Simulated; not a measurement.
# O6CoReSr2, PBE: a self-consistent calculation at fixed positions

Program: an electronic-structure code (development build), plane waves with its own PAW datasets. The cell is strained, with displaced atoms. It was generated, and needn't be a real material.

## Input

Lengths are in Å, energies in eV and positions fractional. Keys for the starting density, mixing and convergence are left out.

```yaml
crystal:
  lattice:
    - [0.05532, 5.7037, -0.029466]
    - [5.536793, 0.05532, -0.043354]
    - [2.82704, 2.900568, -4.084859]
  atoms:
    - { symbol: O, position: [0.15258, 0.267806, 0.069075] }
    - { symbol: O, position: [0.31415, 0.795073, 0.985577] }
    - { symbol: O, position: [0.759708, 0.669091, 0.030885] }
    - { symbol: O, position: [0.685674, 0.223124, 0.062333] }
    - { symbol: Co, position: [0.034095, 0.007693, 0.958237] }
    - { symbol: Re, position: [0.518513, 0.506013, 0.026792] }
    - { symbol: Sr, position: [0.694592, 0.252623, 0.531984] }
    - { symbol: Sr, position: [0.244933, 0.752597, 0.470863] }
    - { symbol: O, position: [0.253855, 0.217531, 0.520153] }
    - { symbol: O, position: [0.753275, 0.736627, 0.552278] }
kpoints:
  mp_grid: { grid: [4, 4, 5], shift: [0.0, 0.5, 0.0] }
magnetization:
  spin_polarized: false
scf:
  occupations: { method: fermi_dirac }
  lower_state_search: "off"
hamiltonian:
  pseudopotentials: { kind: paw }
  xc: pbe
basis:
  ecutwfc: 420
```

## Result

- Free energy: -26489.6778 eV per cell, -2648.9678 eV per atom (its zero depends on the PAW datasets)
- Energy extrapolated to zero smearing: -26489.5632 eV per cell
- Valence electrons: 88
- k-points at the start of the run: 40
- Spin: not polarised

Electrons near each atom are the smooth valence density's integral over a sphere (radii in Å: O 0.95, Co 1.39, Re 1.40, Sr 1.40). The spheres may overlap, only waves up to 11 Å⁻¹ are summed, and the values aren't ionic charges.

| Atom | Electrons |
|---|---|
| O 1 | 5.57 |
| O 2 | 5.74 |
| O 3 | 5.93 |
| O 4 | 5.78 |
| Co 5 | 16.97 |
| Re 6 | 15.17 |
| Sr 7 | 8.12 |
| Sr 8 | 8.06 |
| O 9 | 5.76 |
| O 10 | 5.67 |

Long-wave Fourier components of the smooth valence density, as its integral over the cell times exp(-iG·r), in electrons:

| h k l | d, Å | Re | Im |
|---|---|---|---|
| 1 0 1 | 4.685 | 3.07 | 3.99 |
| 1 0 0 | 4.640 | 0.40 | -1.40 |
| 0 1 1 | 4.603 | -0.30 | 5.89 |
| 0 1 0 | 4.537 | 3.46 | -1.11 |
| 0 0 1 | 4.048 | 21.2 | -0.34 |
| 1 1 1 | 4.011 | 20.9 | -9.99 |
| 1 -1 0 | 3.934 | 20.2 | -7.17 |
| 1 1 2 | 2.876 | 18.7 | 2.00 |
| 2 0 1 | 2.851 | 21.0 | -4.86 |
| 1 -1 -1 | 2.827 | 15.9 | -2.43 |
| 1 1 0 | 2.824 | 18.2 | -8.28 |
| 1 -1 1 | 2.816 | 18.4 | 3.45 |
| 0 2 1 | 2.768 | 21.2 | 2.05 |
| 1 0 2 | 2.449 | 9.21 | 5.39 |

This state isn't known to be the ground state.
